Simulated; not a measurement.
# Cr4Si2O8, a composed functional: a self-consistent calculation at fixed positions

Program: an electronic-structure code (development build), plane waves with its own PAW datasets. The cell is strained, with displaced atoms. It was generated, and needn't be a real material.

## Input

Lengths are in Å, energies in eV and positions fractional. Keys for the starting density, mixing and convergence are left out.

```yaml
crystal:
  lattice:
    - [-2.837039, 0.059249, 4.991806]
    - [2.971189, -0.08217, 5.071544]
    - [2.76561, 5.567895, 0.026525]
  atoms:
    - { symbol: Cr, position: [0.465475, 0.502259, 0.220761] }
    - { symbol: Cr, position: [0.753696, 0.781249, 0.24662] }
    - { symbol: Cr, position: [0.498824, 0.513516, 0.752428] }
    - { symbol: Cr, position: [0.25077, 0.211329, 0.729151] }
    - { symbol: Si, position: [0.127715, 0.100021, 0.239958] }
    - { symbol: Si, position: [0.885911, 0.863363, 0.76805] }
    - { symbol: O, position: [0.330898, 0.1614, 0.084875] }
    - { symbol: O, position: [0.150342, 0.303619, 0.408432] }
    - { symbol: O, position: [0.251117, 0.795862, 0.390395] }
    - { symbol: O, position: [0.752115, 0.28375, 0.088135] }
    - { symbol: O, position: [0.688094, 0.835335, 0.906994] }
    - { symbol: O, position: [0.874144, 0.676075, 0.593543] }
    - { symbol: O, position: [0.76974, 0.201643, 0.601335] }
    - { symbol: O, position: [0.226825, 0.751296, 0.89306] }
kpoints:
  mp_grid: { grid: [4, 4, 3], shift: [0.5, 0.0, 0.0] }
magnetization:
  spin_polarized: false
scf:
  occupations: { method: cold, width: 0.0187 }
  lower_state_search: "off"
hamiltonian:
  pseudopotentials: { kind: paw }
  xc:
    exchange: { pbe: { weight: 1.0, kappa: 0.976, mu: 0.2298 } }
    correlation: pbe
basis:
  ecutwfc: 420
```

## Result

- Free energy: -19356.9116 eV per cell, -1382.6365 eV per atom (its zero depends on the PAW datasets)
- Energy extrapolated to zero smearing: -19356.9115 eV per cell
- Valence electrons: 112
- k-points at the start of the run: 24
- Spin: not polarised

Electrons near each atom are the smooth valence density's integral over a sphere (radii in Å: Cr 1.40, Si 1.40, O 0.95). The spheres may overlap, only waves up to 11 Å⁻¹ are summed, and the values aren't ionic charges.

| Atom | Electrons |
|---|---|
| Cr 1 | 13.37 |
| Cr 2 | 13.30 |
| Cr 3 | 13.32 |
| Cr 4 | 13.46 |
| Si 5 | 6.18 |
| Si 6 | 6.49 |
| O 7 | 5.71 |
| O 8 | 5.75 |
| O 9 | 5.88 |
| O 10 | 5.77 |
| O 11 | 5.84 |
| O 12 | 5.75 |
| O 13 | 5.70 |
| O 14 | 5.85 |

Long-wave Fourier components of the smooth valence density, as its integral over the cell times exp(-iG·r), in electrons:

| h k l | d, Å | Re | Im |
|---|---|---|---|
| 0 0 1 | 5.633 | 1.89 | 0.73 |
| 1 1 0 | 5.030 | 0.67 | 0.89 |
| 0 1 0 | 4.715 | -11.5 | 1.53 |
| 1 0 0 | 4.614 | -15.8 | -2.87 |
| 0 1 1 | 4.559 | 11.2 | 2.25 |
| 1 0 -1 | 4.480 | -19.0 | 1.33 |
| 1 1 -1 | 3.759 | 3.41 | 0.63 |
| 1 1 1 | 3.745 | 2.74 | 1.58 |
| 0 1 -1 | 3.088 | -6.14 | 1.22 |
| 1 0 1 | 3.055 | -2.70 | 2.50 |
| 0 1 2 | 2.959 | -4.26 | 0.54 |
| 1 0 -2 | 2.940 | 4.32 | -0.30 |
| 1 -1 -1 | 2.901 | -2.37 | -0.84 |
| 1 2 0 | 2.862 | -28.6 | -0.27 |

This state isn't known to be the ground state.
